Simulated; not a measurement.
# Cu3N, r2SCAN0: a self-consistent calculation at fixed positions

Program: an electronic-structure code (development build), plane waves with its own PAW datasets. The cell is strained, with displaced atoms. It was generated, and needn't be a real material.

## Input

Lengths are in Å, energies in eV and positions fractional. Keys for the starting density, mixing and convergence are left out.

```yaml
crystal:
  lattice:
    - [3.822667, -0.00082, 0.000252]
    - [-0.00082, 3.819645, 0.001385]
    - [0.000252, 0.001385, 3.821182]
  atoms:
    - { symbol: Cu, position: [0.492358, 0.004718, 0.983848] }
    - { symbol: Cu, position: [0.005349, 0.493009, 0.012492] }
    - { symbol: Cu, position: [0.999662, 0.010668, 0.492733] }
    - { symbol: "N", position: [0.996231, 0.006354, 0.995121] }
kpoints:
  mp_grid: { grid: [3, 3, 3], shift: [0, 0, 0] }
magnetization:
  spin_polarized: false
scf:
  occupations: { method: fermi_dirac }
hamiltonian:
  pseudopotentials: { kind: paw }
  xc: r2scan0
basis:
  ecutwfc: 500
```

## Result

The hybrid ran on the mesh above. Its free energy and density were then corrected to a 5×5×5 mesh, by adding the change that an r2SCAN run showed between the two meshes.

- Free energy: -20270.9697 eV per cell, -5067.7424 eV per atom (its zero depends on the PAW datasets)
- Valence electrons: 62
- k-points at the start of the run: 14
- Spin: not polarised

Electrons near each atom are the smooth valence density's integral over a sphere (radii in Å: Cu 1.40, N 1.02). The spheres may overlap, only waves up to 11 Å⁻¹ are summed, and the values aren't ionic charges.

| Atom | Electrons |
|---|---|
| Cu 1 | 19.06 |
| Cu 2 | 19.06 |
| Cu 3 | 19.06 |
| N 4 | 5.12 |

Long-wave Fourier components of the smooth valence density, as the integral over the cell of the density times exp(-iG·r), in electrons:

| h k l | d, Å | Re | Im |
|---|---|---|---|
| 1 0 0 | 3.823 | 19.9 | -1.18 |
| 0 0 1 | 3.821 | 19.8 | -0.24 |
| 0 1 0 | 3.820 | 19.9 | -2.41 |
| 1 0 1 | 2.703 | -10.7 | -4.13 |
| 1 -1 0 | 2.703 | -10.8 | 1.16 |
| 0 1 1 | 2.702 | -10.8 | 1.75 |
| 1 0 -1 | 2.702 | -10.8 | 1.95 |
| 1 1 0 | 2.701 | -10.8 | -1.35 |
| 0 1 -1 | 2.700 | -10.7 | -2.18 |
| 1 -1 -1 | 2.207 | -34.6 | 0.07 |
| 1 1 1 | 2.207 | -34.5 | -0.36 |
| 1 -1 1 | 2.206 | -34.2 | -1.46 |
| 1 1 -1 | 2.205 | -34.4 | 1.18 |
| 2 0 0 | 1.911 | 35.0 | 0.46 |

This state isn't known to be the ground state.
